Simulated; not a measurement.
# In2S4, PBE: a self-consistent calculation at fixed positions

Program: an electronic-structure code (development build), plane waves with its own PAW datasets. The cell is disordered. It was generated, and needn't be a real material.

## Input

Lengths are in Å, energies in eV and positions fractional. Keys for the starting density, mixing and convergence are left out.

```yaml
crystal:
  lattice:
    - [5.478639, -0.812004, -0.063438]
    - [0.0572, 4.822055, -0.35706]
    - [-0.275584, 0.015686, 5.758106]
  atoms:
    - { symbol: In, position: [0.44826, 0.341123, 0.148347] }
    - { symbol: In, position: [0.027683, 0.552089, 0.468634] }
    - { symbol: S, position: [0.951055, 0.453943, 0.957147] }
    - { symbol: S, position: [0.837772, 0.956101, 0.153266] }
    - { symbol: S, position: [0.419174, 0.80761, 0.835131] }
    - { symbol: S, position: [0.548855, 0.3077, 0.649223] }
kpoints:
  mp_grid: { grid: [4, 4, 3], shift: [0.0, 0.5, 0.5] }
magnetization:
  spin_polarized: false
scf:
  occupations: { method: fermi_dirac }
  lower_state_search: "off"
hamiltonian:
  pseudopotentials: { kind: paw }
  xc: pbe
basis:
  ecutwfc: 420
```

## Result

- Free energy: -14801.4373 eV per cell, -2466.9062 eV per atom (its zero depends on the PAW datasets)
- Energy extrapolated to zero smearing: -14801.3525 eV per cell
- Valence electrons: 50
- k-points at the start of the run: 24
- Spin: not polarised

Electrons near each atom are the smooth valence density's integral over a sphere (radii in Å: In 1.40, S 1.32). The spheres may overlap, only waves up to 11 Å⁻¹ are summed, and the values aren't ionic charges.

| Atom | Electrons |
|---|---|
| In 1 | 11.23 |
| In 2 | 11.23 |
| S 3 | 5.01 |
| S 4 | 4.98 |
| S 5 | 4.97 |
| S 6 | 5.00 |

Long-wave Fourier components of the smooth valence density, as its integral over the cell times exp(-iG·r), in electrons:

| h k l | d, Å | Re | Im |
|---|---|---|---|
| 0 0 1 | 5.736 | 2.78 | -5.51 |
| 1 0 0 | 5.476 | -1.23 | -0.72 |
| 0 1 0 | 4.777 | -14.9 | -5.26 |
| 1 0 -1 | 4.106 | -9.49 | 2.30 |
| 1 -1 0 | 3.875 | -5.35 | -5.85 |
| 1 0 1 | 3.830 | -8.65 | 0.06 |
| 0 1 -1 | 3.825 | 10.1 | -5.96 |
| 0 1 1 | 3.534 | 0.81 | -2.01 |
| 1 1 0 | 3.376 | -4.56 | 12.6 |
| 1 -1 1 | 3.235 | 6.79 | -5.80 |
| 1 -1 -1 | 3.188 | 10.5 | 9.46 |
| 1 1 -1 | 3.045 | -4.50 | -2.06 |
| 0 0 2 | 2.868 | 3.93 | -5.34 |
| 1 1 1 | 2.790 | 13.8 | -1.17 |

This state isn't known to be the ground state.
